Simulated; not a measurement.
# Ce4Au2Te4Be2, revPBE: a self-consistent calculation at fixed positions

Program: an electronic-structure code (development build), plane waves with its own PAW datasets. The cell is a known structure type with other elements put in, then strained and with its atoms displaced. It was generated, and needn't be a real material.

## Input

Lengths are in Å, energies in eV and positions fractional. Keys for the starting density, mixing and convergence are left out.

```yaml
crystal:
  lattice:
    - [-0.029143, 4.63564, 0.087938]
    - [8.3777, -2.369815, 0.086714]
    - [-1.286091, 2.168508, -8.023074]
  atoms:
    - { symbol: Ce, position: [0.130394, 0.956039, 0.694064] }
    - { symbol: Ce, position: [0.847879, 0.044971, 0.305009] }
    - { symbol: Ce, position: [0.171688, 0.615744, 0.267193] }
    - { symbol: Ce, position: [0.840494, 0.387777, 0.726779] }
    - { symbol: Au, position: [0.41671, 0.695323, 0.873958] }
    - { symbol: Au, position: [0.588557, 0.307119, 0.123283] }
    - { symbol: Te, position: [0.150995, 0.265459, 0.967303] }
    - { symbol: Te, position: [0.859974, 0.7301, 0.024948] }
    - { symbol: Te, position: [0.561593, 0.646466, 0.547107] }
    - { symbol: Te, position: [0.454264, 0.349116, 0.44319] }
    - { symbol: Be, position: [0.277976, 0.930343, 0.365161] }
    - { symbol: Be, position: [0.710843, 0.076577, 0.630289] }
kpoints:
  mp_grid: { grid: [4, 3, 3], shift: [0.5, 0.0, 0.5] }
magnetization:
  spin_polarized: false
scf:
  occupations: { method: methfessel_paxton, width: 0.0428 }
  lower_state_search: "off"
hamiltonian:
  pseudopotentials: { kind: paw }
  xc: revpbe
basis:
  ecutwfc: 420
```

## Result

- Free energy: -80781.7816 eV per cell, -6731.8151 eV per atom (its zero depends on the PAW datasets)
- Energy extrapolated to zero smearing: -80781.7814 eV per cell
- Valence electrons: 154
- k-points at the start of the run: 18
- Spin: not polarised

Electrons near each atom are the smooth valence density's integral over a sphere (radii in Å: Ce 1.40, Au 1.40, Te 1.40, Be 1.31). The spheres may overlap, only waves up to 11 Å⁻¹ are summed, and the values aren't ionic charges.

| Atom | Electrons |
|---|---|
| Ce 1 | 9.39 |
| Ce 2 | 9.40 |
| Ce 3 | 9.35 |
| Ce 4 | 9.35 |
| Au 5 | 17.98 |
| Au 6 | 17.99 |
| Te 7 | 14.25 |
| Te 8 | 14.26 |
| Te 9 | 14.33 |
| Te 10 | 14.34 |
| Be 11 | 1.94 |
| Be 12 | 1.94 |

Long-wave Fourier components of the smooth valence density, as its integral over the cell times exp(-iG·r), in electrons:

| h k l | d, Å | Re | Im |
|---|---|---|---|
| 0 1 0 | 8.240 | -25.3 | -0.16 |
| 0 0 1 | 8.042 | 14.1 | -0.03 |
| 0 1 -1 | 6.323 | 14.0 | -0.09 |
| 0 1 1 | 5.317 | -17.4 | 0.51 |
| 1 0 0 | 4.373 | -17.7 | 1.38 |
| 1 -1 1 | 4.328 | -17.3 | 1.15 |
| 1 -1 0 | 4.307 | 21.9 | -1.35 |
| 1 0 1 | 4.190 | 21.9 | 0.20 |
| 0 2 0 | 4.120 | -36.9 | -0.67 |
| 0 0 2 | 4.021 | 16.7 | 1.63 |
| 0 2 -1 | 3.952 | -36.7 | 0.18 |
| 0 1 -2 | 3.886 | -5.06 | 0.22 |
| 1 0 -1 | 3.568 | 5.04 | -2.89 |
| 1 -2 1 | 3.551 | 24.7 | 1.39 |

This state isn't known to be the ground state.
